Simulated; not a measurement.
# KNa, PBE: a self-consistent calculation at fixed positions

Program: an electronic-structure code (development build), plane waves with its own PAW datasets. The system is an isolated atom, molecule or cluster in a periodic box.

## Input

Lengths are in Å, energies in eV and positions fractional. Keys for the starting density, mixing and convergence are left out.

```yaml
crystal:
  lattice:
    - [10.709105, 0.0, 0.0]
    - [0.0, 10.709105, 0.0]
    - [0.0, 0.0, 10.709105]
  atoms:
    - { symbol: K, position: [0.5, 0.5, 0.343602573], spin: 1.0 }
    - { symbol: Na, position: [0.5, 0.5, 0.656397427], spin: 1.0 }
kpoints:
  mp_grid: { grid: [1, 1, 1], shift: [0.0, 0.0, 0.0] }
magnetization:
  spin_polarized: true
scf:
  occupations: { method: fermi_dirac }
hamiltonian:
  pseudopotentials: { kind: paw }
  xc: pbe
basis:
  ecutwfc: 420
```

## Result

- Free energy: -3023.0276 eV per cell, -1511.5138 eV per atom (its zero depends on the PAW datasets)
- Energy extrapolated to zero smearing: -3023.0266 eV per cell
- Valence electrons: 18
- k-points at the start of the run: 1
- Spin: collinear, with every site's spin moment under 0.01 μB

Electrons near each atom are the smooth valence density's integral over a sphere (radii in Å: K 1.40, Na 1.40). The spheres may overlap, only waves up to 11 Å⁻¹ are summed, and the values aren't ionic charges.

| Atom | Electrons |
|---|---|
| K 1 | 7.80 |
| Na 2 | 8.21 |

Long-wave Fourier components of the smooth valence density, as its integral over the cell times exp(-iG·r), in electrons:

| h k l | d, Å | Re | Im |
|---|---|---|---|
| 0 0 1 | 10.709 | -9.63 | 0.43 |
| 0 1 0 | 10.709 | -17.0 | 0.00 |
| 1 0 0 | 10.709 | -17.0 | 0.00 |
| 0 1 1 | 7.572 | 9.13 | -0.50 |
| 0 1 -1 | 7.572 | 9.13 | 0.50 |
| 1 0 1 | 7.572 | 9.13 | -0.50 |
| 1 0 -1 | 7.572 | 9.13 | 0.50 |
| 1 1 0 | 7.572 | 16.2 | 0.00 |
| 1 -1 0 | 7.572 | 16.2 | 0.00 |
| 1 1 1 | 6.183 | -8.72 | 0.58 |
| 1 1 -1 | 6.183 | -8.72 | -0.58 |
| 1 -1 1 | 6.183 | -8.72 | 0.58 |
| 1 -1 -1 | 6.183 | -8.72 | -0.58 |
| 0 0 2 | 5.355 | -5.39 | -0.83 |

This state isn't known to be the ground state.
